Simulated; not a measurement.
# Tm2As2, r2SCAN: a self-consistent calculation at fixed positions

Program: an electronic-structure code (development build), plane waves with its own PAW datasets. The cell is a known structure type with other elements put in, at an estimated volume. It was generated, and needn't be a real material.

## Input

Lengths are in Å, energies in eV and positions fractional. Keys for the starting density, mixing and convergence are left out.

```yaml
crystal:
  lattice:
    - [5.74516075, 2.87258038, 2.87258038]
    - [2.87258038, 5.74516075, 2.87258038]
    - [2.87258038, 2.87258038, 5.74516075]
  atoms:
    - { symbol: Tm, position: [0.0, 0.0, 0.0], spin: 2.0 }
    - { symbol: Tm, position: [0.5, 0.5, 0.5], spin: 2.0 }
    - { symbol: As, position: [0.25, 0.25, 0.25] }
    - { symbol: As, position: [0.75, 0.75, 0.75] }
kpoints:
  mp_grid: { grid: [5, 5, 5], shift: [0.5, 0.5, 0.5] }
magnetization:
  spin_polarized: true
scf:
  occupations: { method: fermi_dirac }
hamiltonian:
  pseudopotentials: { kind: paw }
  xc: r2scan
basis:
  ecutwfc: 500
```

## Result

- Free energy: -35581.3978 eV per cell, -8895.3495 eV per atom (its zero depends on the PAW datasets)
- Energy extrapolated to zero smearing: -35581.3469 eV per cell
- Valence electrons: 76
- k-points at the start of the run: 63 (the crystal's symmetry wasn't imposed)
- Spin: collinear
- Total spin moment of the cell: about 3.6 μB

Electrons near each atom are the smooth valence density's integral over a sphere (radii in Å: Tm 1.40, As 1.40). The spheres may overlap, only waves up to 11 Å⁻¹ are summed, and the values aren't ionic charges. The spin moments are the program's own, from other spheres that don't overlap.

| Atom | Electrons | Spin moment, μB |
|---|---|---|
| Tm 1 | 20.71 | 1.79 |
| Tm 2 | 20.71 | 1.79 |
| As 3 | 14.26 | 0.00 |
| As 4 | 14.26 | 0.00 |

Long-wave Fourier components of the smooth valence density, as its integral over the cell times exp(-iG·r), in electrons:

| h k l | d, Å | Re | Im |
|---|---|---|---|
| 2 2 2 | 3.317 | 11.4 | 0.00 |
| 0 1 1 | 3.317 | 11.3 | 0.00 |
| 1 0 1 | 3.317 | 11.3 | 0.00 |
| 1 1 0 | 3.317 | 11.3 | 0.00 |
| 1 1 2 | 2.873 | 50.1 | 0.00 |
| 1 2 1 | 2.873 | 50.1 | 0.00 |
| 2 1 1 | 2.873 | 50.1 | 0.00 |
| 2 3 3 | 2.031 | 37.8 | 0.00 |
| 3 2 3 | 2.031 | 37.8 | 0.00 |
| 3 3 2 | 2.031 | 37.8 | 0.00 |
| 1 0 -1 | 2.031 | 37.8 | 0.00 |
| 1 -1 0 | 2.031 | 37.8 | 0.00 |
| 0 1 -1 | 2.031 | 37.8 | 0.00 |
| 3 3 4 | 1.732 | 7.69 | 0.00 |

This state isn't known to be the ground state. An open f shell has many self-consistent states, and a run often ends in a higher one.
